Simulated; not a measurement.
# KYbSe2, r2SCAN with spin-orbit coupling: a self-consistent calculation at fixed positions

Program: an electronic-structure code (development build), plane waves with its own PAW datasets. The cell is strained, with displaced atoms. It was generated, and needn't be a real material.

## Input

Lengths are in Å, energies in eV and positions fractional. Keys for the starting density, mixing and convergence are left out.

```yaml
crystal:
  lattice:
    - [2.097777, 3.590373, -0.021459]
    - [-2.064937, 3.571413, -0.008904]
    - [-2.098989, 1.151886, 7.392622]
  atoms:
    - { symbol: K, position: [0.491071, 0.008772, 0.503415] }
    - { symbol: Yb, position: [0.020092, 0.984924, 0.010332] }
    - { symbol: Se, position: [0.241405, 0.466514, 0.795532] }
    - { symbol: Se, position: [0.741602, 0.567683, 0.216655] }
kpoints:
  mp_grid: { grid: [5, 5, 3], shift: [0.5, 0.5, 0.0] }
magnetization:
  noncollinear: true
  spin_orbit: true
scf:
  occupations: { method: fermi_dirac }
hamiltonian:
  pseudopotentials: { kind: paw_fr }
  xc: r2scan
basis:
  ecutwfc: 500
```

## Result

- Free energy: -26280.7988 eV per cell, -6570.1997 eV per atom (its zero depends on the PAW datasets)
- Energy extrapolated to zero smearing: -26280.6921 eV per cell
- Valence electrons: 65
- k-points at the start of the run: 38
- Spin: spinor wavefunctions, with every site's spin moment under 0.01 μB

Electrons near each atom are the smooth valence density's integral over a sphere (radii in Å: K 1.40, Yb 1.40, Se 1.40). The spheres may overlap, only waves up to 11 Å⁻¹ are summed, and the values aren't ionic charges.

| Atom | Electrons |
|---|---|
| K 1 | 7.90 |
| Yb 2 | 21.92 |
| Se 3 | 15.13 |
| Se 4 | 15.16 |

Long-wave Fourier components of the smooth valence density, as the integral over the cell of the density times exp(-iG·r), in electrons:

| h k l | d, Å | Re | Im |
|---|---|---|---|
| 0 0 1 | 7.391 | 21.5 | -1.54 |
| 0 0 2 | 3.696 | 2.24 | -0.94 |
| 1 0 0 | 3.561 | 11.9 | -2.57 |
| 1 1 0 | 3.540 | 4.42 | -0.16 |
| 0 1 1 | 3.539 | 13.7 | 0.74 |
| 1 0 -1 | 3.445 | 0.19 | -2.77 |
| 0 1 0 | 3.410 | 0.65 | 3.77 |
| 1 1 1 | 3.399 | -0.50 | 0.38 |
| 1 1 -1 | 3.020 | 40.0 | 0.36 |
| 1 0 1 | 3.014 | 42.5 | -2.61 |
| 0 1 2 | 3.011 | 42.7 | -5.04 |
| 1 0 -2 | 2.814 | 1.09 | -1.73 |
| 0 1 -1 | 2.787 | -0.41 | 3.43 |
| 1 1 2 | 2.774 | 7.06 | -1.82 |

A later search on this cell and these settings reached a state 11 meV per atom lower, so the state above isn't the ground state.
